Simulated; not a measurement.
# RbTl4P3, a composed functional: a self-consistent calculation at fixed positions

Program: an electronic-structure code (development build), plane waves with its own PAW datasets. The cell is a known structure type with other elements put in, at an estimated volume. It was generated, and needn't be a real material.

## Input

Lengths are in Å, energies in eV and positions fractional. Keys for the starting density, mixing and convergence are left out.

```yaml
crystal:
  lattice:
    - [4.493361, 0.0, 0.0]
    - [0.0, 4.493361, 0.0]
    - [0.0, 0.0, 11.145679]
  atoms:
    - { symbol: Rb, position: [0.0, 0.0, 0.5] }
    - { symbol: Tl, position: [0.0, 0.5, 0.15773] }
    - { symbol: Tl, position: [0.5, 0.0, 0.15773] }
    - { symbol: Tl, position: [0.0, 0.5, 0.84227] }
    - { symbol: Tl, position: [0.5, 0.0, 0.84227] }
    - { symbol: P, position: [0.5, 0.5, 0.28642] }
    - { symbol: P, position: [0.5, 0.5, 0.71358] }
    - { symbol: P, position: [0.0, 0.0, 0.0] }
kpoints:
  mp_grid: { grid: [4, 4, 2], shift: [0.5, 0.5, 0.0] }
magnetization:
  spin_polarized: false
scf:
  occupations: { method: fermi_dirac }
  lower_state_search: "off"
hamiltonian:
  pseudopotentials: { kind: paw }
  xc: { exchange: b88, correlation: pbe }
basis:
  ecutwfc: 420
```

## Result

- Free energy: -51501.8216 eV per cell, -6437.7277 eV per atom (its zero depends on the PAW datasets)
- Energy extrapolated to zero smearing: -51501.7546 eV per cell
- Valence electrons: 76
- k-points at the start of the run: 6
- Spin: not polarised

Electrons near each atom are the smooth valence density's integral over a sphere (radii in Å: Rb 1.40, Tl 1.40, P 1.39). The spheres may overlap, only waves up to 11 Å⁻¹ are summed, and the values aren't ionic charges.

| Atom | Electrons |
|---|---|
| Rb 1 | 7.44 |
| Tl 2 | 11.42 |
| Tl 3 | 11.42 |
| Tl 4 | 11.42 |
| Tl 5 | 11.42 |
| P 6 | 4.42 |
| P 7 | 4.42 |
| P 8 | 4.39 |

Long-wave Fourier components of the smooth valence density, as its integral over the cell times exp(-iG·r), in electrons:

| h k l | d, Å | Re | Im |
|---|---|---|---|
| 0 0 1 | 11.146 | 21.2 | 0.00 |
| 0 0 2 | 5.573 | -13.1 | 0.00 |
| 0 1 0 | 4.493 | 2.62 | 0.00 |
| 1 0 0 | 4.493 | 2.62 | 0.00 |
| 0 1 1 | 4.167 | -1.29 | 0.00 |
| 0 1 -1 | 4.167 | -1.29 | 0.00 |
| 1 0 1 | 4.167 | -1.29 | 0.00 |
| 1 0 -1 | 4.167 | -1.29 | 0.00 |
| 0 0 3 | 3.715 | -32.3 | 0.00 |
| 0 1 2 | 3.498 | 11.7 | 0.00 |
| 0 1 -2 | 3.498 | 11.7 | 0.00 |
| 1 0 2 | 3.498 | 11.7 | 0.00 |
| 1 0 -2 | 3.498 | 11.7 | 0.00 |
| 1 1 0 | 3.177 | -18.9 | 0.00 |

This state isn't known to be the ground state.
